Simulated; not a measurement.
# Hg2S8Bi4, r2SCAN: a self-consistent calculation at fixed positions

Program: an electronic-structure code (development build), plane waves with its own PAW datasets. The cell is a crystal's, with a point defect. It was generated, and needn't be a real material.

## Input

Lengths are in Å, energies in eV and positions fractional. Keys for the starting density, mixing and convergence are left out.

```yaml
crystal:
  lattice:
    - [0.006166, 4.013152, -0.010572]
    - [6.88958, -1.995816, -0.109933]
    - [-0.243044, 2.037962, -11.869208]
  atoms:
    - { symbol: Hg, position: [0.053901, 0.012707, 0.982297] }
    - { symbol: Hg, position: [0.055032, 0.510936, 0.495616] }
    - { symbol: S, position: [0.294543, 0.122027, 0.610153] }
    - { symbol: Bi, position: [0.836694, 0.926885, 0.365244] }
    - { symbol: Bi, position: [0.39801, 0.547893, 0.847217] }
    - { symbol: Bi, position: [0.722303, 0.484777, 0.14562] }
    - { symbol: S, position: [0.693515, 0.285705, 0.95615] }
    - { symbol: S, position: [0.293382, 0.66065, 0.075502] }
    - { symbol: S, position: [0.036941, 0.858332, 0.810226] }
    - { symbol: S, position: [0.091377, 0.151001, 0.161585] }
    - { symbol: Bi, position: [0.592949, 0.877062, 0.596836] }
    - { symbol: S, position: [0.376419, 0.216744, 0.430025] }
    - { symbol: S, position: [0.758134, 0.340539, 0.663454] }
    - { symbol: S, position: [0.138288, 0.663334, 0.32685] }
kpoints:
  mp_grid: { grid: [5, 3, 2], shift: [0.5, 0.5, 0.0] }
magnetization:
  spin_polarized: false
scf:
  occupations: { method: fermi_dirac, width: 0.0596 }
  lower_state_search: "off"
hamiltonian:
  pseudopotentials: { kind: paw }
  xc: r2scan
total_charge: -1
basis:
  ecutwfc: 500
```

## Result

- Free energy: -84534.8345 eV per cell, -6038.2025 eV per atom (its zero depends on the PAW datasets)
- Energy extrapolated to zero smearing: -84534.8076 eV per cell
- Valence electrons: 149
- k-points at the start of the run: 16
- Spin: not polarised

Electrons near each atom are the smooth valence density's integral over a sphere (radii in Å: Hg 1.40, S 1.32, Bi 1.40). The spheres may overlap, only waves up to 11 Å⁻¹ are summed, and the values aren't ionic charges.

| Atom | Electrons |
|---|---|
| Hg 1 | 18.78 |
| Hg 2 | 18.80 |
| S 3 | 5.51 |
| Bi 4 | 12.87 |
| Bi 5 | 12.60 |
| Bi 6 | 12.86 |
| S 7 | 5.32 |
| S 8 | 5.52 |
| S 9 | 5.37 |
| S 10 | 5.37 |
| Bi 11 | 13.07 |
| S 12 | 5.34 |
| S 13 | 5.42 |
| S 14 | 5.52 |

Long-wave Fourier components of the smooth valence density, as its integral over the cell times exp(-iG·r), in electrons:

| h k l | d, Å | Re | Im |
|---|---|---|---|
| 0 0 1 | 11.866 | -3.82 | -0.10 |
| 0 1 0 | 6.894 | -2.56 | 7.80 |
| 0 1 -1 | 5.971 | 5.26 | -8.91 |
| 0 1 1 | 5.950 | 3.07 | -4.20 |
| 0 0 2 | 5.933 | 30.1 | 1.29 |
| 0 1 -2 | 4.506 | 13.0 | -9.14 |
| 0 1 2 | 4.488 | -1.74 | -0.09 |
| 0 0 3 | 3.955 | -4.67 | 3.83 |
| 1 0 1 | 3.809 | 8.49 | -17.1 |
| 1 0 0 | 3.804 | 18.4 | -0.29 |
| 1 -1 1 | 3.804 | 18.2 | -15.9 |
| 1 -1 0 | 3.796 | 8.88 | 3.69 |
| 1 0 2 | 3.472 | 27.8 | 1.71 |
| 1 -1 2 | 3.470 | -12.3 | 17.1 |

This state isn't known to be the ground state.
